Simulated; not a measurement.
# Cu2Ti2S6, a composed functional: a self-consistent calculation at fixed positions

Program: an electronic-structure code (development build), plane waves with its own PAW datasets. The cell is a known structure type with other elements put in, at an estimated volume. It was generated, and needn't be a real material.

## Input

Lengths are in Å, energies in eV and positions fractional. Keys for the starting density, mixing and convergence are left out.

```yaml
crystal:
  lattice:
    - [6.21830415, 0.0, 0.0]
    - [-3.10915257, 5.38521761, 0.0]
    - [-3.10915257, 1.79507287, 5.74033091]
  atoms:
    - { symbol: Cu, position: [0.35543, 0.64457, 0.06629] }
    - { symbol: Cu, position: [0.64457, 0.35543, 0.93371] }
    - { symbol: Ti, position: [0.14643, 0.85357, 0.43929] }
    - { symbol: Ti, position: [0.85357, 0.14643, 0.56071] }
    - { symbol: S, position: [0.56215, 0.77853, 0.73494] }
    - { symbol: S, position: [0.22147, 0.04868, 0.73494] }
    - { symbol: S, position: [0.95132, 0.43785, 0.73494] }
    - { symbol: S, position: [0.43785, 0.22147, 0.26506] }
    - { symbol: S, position: [0.77853, 0.95132, 0.26506] }
    - { symbol: S, position: [0.04868, 0.56215, 0.26506] }
kpoints:
  mp_grid: { grid: [4, 4, 3], shift: [0.5, 0.5, 0.5] }
magnetization:
  spin_polarized: false
scf:
  occupations: { method: gaussian, width: 0.0677 }
  lower_state_search: "off"
hamiltonian:
  pseudopotentials: { kind: paw }
  xc: { exchange: pbe, correlation: pbe }
basis:
  ecutwfc: 420
```

## Result

- Free energy: -23668.4627 eV per cell, -2366.8463 eV per atom (its zero depends on the PAW datasets)
- Energy extrapolated to zero smearing: -23668.4517 eV per cell
- Valence electrons: 98
- k-points at the start of the run: 24
- Spin: not polarised

Electrons near each atom are the smooth valence density's integral over a sphere (radii in Å: Cu 1.40, Ti 1.40, S 1.32). The spheres may overlap, only waves up to 11 Å⁻¹ are summed, and the values aren't ionic charges.

| Atom | Electrons |
|---|---|
| Cu 1 | 18.15 |
| Cu 2 | 18.15 |
| Ti 3 | 11.19 |
| Ti 4 | 11.19 |
| S 5 | 5.33 |
| S 6 | 5.33 |
| S 7 | 5.33 |
| S 8 | 5.33 |
| S 9 | 5.33 |
| S 10 | 5.33 |

Long-wave Fourier components of the smooth valence density, as its integral over the cell times exp(-iG·r), in electrons:

| h k l | d, Å | Re | Im |
|---|---|---|---|
| 0 0 1 | 5.740 | 10.3 | 0.00 |
| 1 -1 -1 | 5.140 | -7.30 | 0.00 |
| 0 1 0 | 5.140 | -7.30 | 0.00 |
| 1 0 0 | 5.140 | -7.30 | 0.00 |
| 0 1 1 | 4.566 | -15.6 | 0.00 |
| 1 0 -1 | 4.566 | -15.6 | 0.00 |
| 1 -1 0 | 4.566 | -15.6 | 0.00 |
| 0 1 -1 | 3.363 | -38.5 | 0.00 |
| 1 0 1 | 3.363 | -38.5 | 0.00 |
| 1 -1 -2 | 3.363 | -38.5 | 0.00 |
| 1 -2 -1 | 3.109 | 36.3 | 0.00 |
| 2 -1 -1 | 3.109 | 36.3 | 0.00 |
| 1 1 0 | 3.109 | 36.3 | 0.00 |
| 0 1 2 | 2.901 | 2.50 | 0.00 |

This state isn't known to be the ground state.
